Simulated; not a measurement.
# Ca6Ge2O2, a composed functional: a self-consistent calculation at fixed positions

Program: an electronic-structure code (development build), plane waves with its own PAW datasets. The cell is strained, with displaced atoms. It was generated, and needn't be a real material.

## Input

Lengths are in Å, energies in eV and positions fractional. Keys for the starting density, mixing and convergence are left out.

```yaml
crystal:
  lattice:
    - [-3.349319, 3.317624, 4.669435]
    - [3.363668, -3.39018, 4.730886]
    - [3.327683, 3.368544, -4.720739]
  atoms:
    - { symbol: Ca, position: [0.223756, 0.244237, 0.981558] }
    - { symbol: Ca, position: [0.782562, 0.787849, 0.056722] }
    - { symbol: Ca, position: [0.292689, 0.24577, 0.475436] }
    - { symbol: Ca, position: [0.26068, 0.754849, 0.010684] }
    - { symbol: Ca, position: [0.693951, 0.748406, 0.493668] }
    - { symbol: Ca, position: [0.725482, 0.229563, 0.948021] }
    - { symbol: Ge, position: [0.23214, 0.693775, 0.434379] }
    - { symbol: Ge, position: [0.691184, 0.270073, 0.473924] }
    - { symbol: O, position: [0.98663, 0.015096, 0.965043] }
    - { symbol: O, position: [0.546543, 0.497624, 0.99265] }
kpoints:
  mp_grid: { grid: [2, 2, 2], shift: [0, 0, 0] }
magnetization:
  spin_polarized: false
scf:
  occupations: { method: fermi_dirac }
hamiltonian:
  pseudopotentials: { kind: paw }
  xc: { exchange: pbesol, correlation: pbesol, exx: { coeff: 0.391 } }
total_charge: 1
basis:
  ecutwfc: 420
```

## Result

The hybrid ran on the mesh above. Its free energy and density were then corrected to a 4×4×4 mesh, by adding the change that a PBEsol run showed between the two meshes.

- Free energy: -20526.1745 eV per cell, -2052.6175 eV per atom (its zero depends on the PAW datasets)
- Valence electrons: 99
- k-points at the start of the run: 8
- Spin: not polarised

Electrons near each atom are the smooth valence density's integral over a sphere (radii in Å: Ca 1.40, Ge 1.40, O 0.95). The spheres may overlap, only waves up to 11 Å⁻¹ are summed, and the values aren't ionic charges.

| Atom | Electrons |
|---|---|
| Ca 1 | 8.56 |
| Ca 2 | 8.49 |
| Ca 3 | 8.54 |
| Ca 4 | 8.39 |
| Ca 5 | 8.52 |
| Ca 6 | 8.60 |
| Ge 7 | 12.83 |
| Ge 8 | 12.85 |
| O 9 | 5.75 |
| O 10 | 5.71 |

Long-wave Fourier components of the smooth valence density, as its integral over the cell times exp(-iG·r), in electrons:

| h k l | d, Å | Re | Im |
|---|---|---|---|
| 0 1 -1 | 5.488 | -0.13 | -2.10 |
| 0 1 0 | 5.459 | -2.37 | -1.51 |
| 1 0 -1 | 5.444 | 12.8 | 0.34 |
| 1 0 0 | 5.409 | -6.63 | 1.05 |
| 1 -1 0 | 4.745 | 2.58 | -1.93 |
| 0 0 1 | 4.714 | 2.15 | -6.62 |
| 1 1 -1 | 4.700 | 0.68 | -5.72 |
| 0 2 -1 | 3.361 | 16.6 | -2.61 |
| 1 -1 -1 | 3.346 | 16.0 | 0.00 |
| 1 1 -2 | 3.343 | 17.6 | -10.4 |
| 1 -1 1 | 3.343 | 15.9 | 5.38 |
| 2 0 -1 | 3.317 | 12.9 | -0.07 |
| 1 1 0 | 3.314 | 17.6 | 7.43 |
| 1 -2 1 | 2.869 | -11.5 | 0.50 |

This state isn't known to be the ground state.
